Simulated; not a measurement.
# Ge8Li4Ca4, r2SCAN: a self-consistent calculation at fixed positions

Program: an electronic-structure code (development build), plane waves with its own PAW datasets. The cell is strained, with displaced atoms. It was generated, and needn't be a real material.

## Input

Lengths are in Å, energies in eV and positions fractional. Keys for the starting density, mixing and convergence are left out.

```yaml
crystal:
  lattice:
    - [8.178369, 0.042204, -0.004209]
    - [0.020553, 3.999863, 0.005297]
    - [-0.005617, 0.014516, 10.97762]
  atoms:
    - { symbol: Ge, position: [0.649052, 0.250941, 0.656791] }
    - { symbol: Ge, position: [0.8415, 0.752041, 0.178919] }
    - { symbol: Ge, position: [0.190723, 0.226368, 0.839312] }
    - { symbol: Ge, position: [0.33741, 0.744112, 0.349862] }
    - { symbol: Li, position: [0.993135, 0.299457, 0.613108] }
    - { symbol: Li, position: [0.490806, 0.772255, 0.118394] }
    - { symbol: Li, position: [0.488789, 0.252107, 0.875586] }
    - { symbol: Li, position: [0.988046, 0.745818, 0.376547] }
    - { symbol: Ge, position: [0.224145, 0.239828, 0.443335] }
    - { symbol: Ge, position: [0.236199, 0.760947, 0.950759] }
    - { symbol: Ge, position: [0.741306, 0.2716, 0.068922] }
    - { symbol: Ge, position: [0.746996, 0.764245, 0.555895] }
    - { symbol: Ca, position: [0.165188, 0.249833, 0.142951] }
    - { symbol: Ca, position: [0.367015, 0.719982, 0.629214] }
    - { symbol: Ca, position: [0.632438, 0.250843, 0.375112] }
    - { symbol: Ca, position: [0.872298, 0.731683, 0.846896] }
kpoints:
  mp_grid: { grid: [3, 5, 2], shift: [0.5, 0.5, 0.0] }
magnetization:
  spin_polarized: false
scf:
  occupations: { method: fermi_dirac }
  lower_state_search: "off"
hamiltonian:
  pseudopotentials: { kind: paw }
  xc: r2scan
basis:
  ecutwfc: 500
```

## Result

- Free energy: -42538.3586 eV per cell, -2658.6474 eV per atom (its zero depends on the PAW datasets)
- Energy extrapolated to zero smearing: -42538.2925 eV per cell
- Valence electrons: 164
- k-points at the start of the run: 16
- Spin: not polarised

Electrons near each atom are the smooth valence density's integral over a sphere (radii in Å: Ge 1.40, Li 1.40, Ca 1.40). The spheres may overlap, only waves up to 11 Å⁻¹ are summed, and the values aren't ionic charges.

| Atom | Electrons |
|---|---|
| Ge 1 | 13.08 |
| Ge 2 | 12.95 |
| Ge 3 | 13.12 |
| Ge 4 | 13.07 |
| Li 5 | 2.59 |
| Li 6 | 2.55 |
| Li 7 | 2.67 |
| Li 8 | 2.68 |
| Ge 9 | 13.05 |
| Ge 10 | 13.14 |
| Ge 11 | 12.94 |
| Ge 12 | 13.09 |
| Ca 13 | 8.37 |
| Ca 14 | 8.42 |
| Ca 15 | 8.40 |
| Ca 16 | 8.33 |

Long-wave Fourier components of the smooth valence density, as its integral over the cell times exp(-iG·r), in electrons:

| h k l | d, Å | Re | Im |
|---|---|---|---|
| 0 0 1 | 10.978 | -4.59 | -1.60 |
| 1 0 0 | 8.178 | -1.71 | -2.97 |
| 1 0 -1 | 6.561 | 17.7 | -1.09 |
| 1 0 1 | 6.555 | 20.0 | -5.61 |
| 0 0 2 | 5.489 | 10.8 | -0.56 |
| 1 0 -2 | 4.560 | -46.1 | -6.92 |
| 1 0 2 | 4.555 | 42.6 | -0.77 |
| 2 0 0 | 4.089 | -61.8 | -3.37 |
| 0 1 0 | 4.000 | -0.28 | 0.04 |
| 2 0 -1 | 3.833 | -14.3 | -0.41 |
| 2 0 1 | 3.830 | 8.41 | 3.42 |
| 0 1 1 | 3.761 | 7.94 | -0.60 |
| 0 1 -1 | 3.755 | -7.64 | -1.32 |
| 0 0 3 | 3.659 | -4.26 | -0.94 |

This state isn't known to be the ground state.
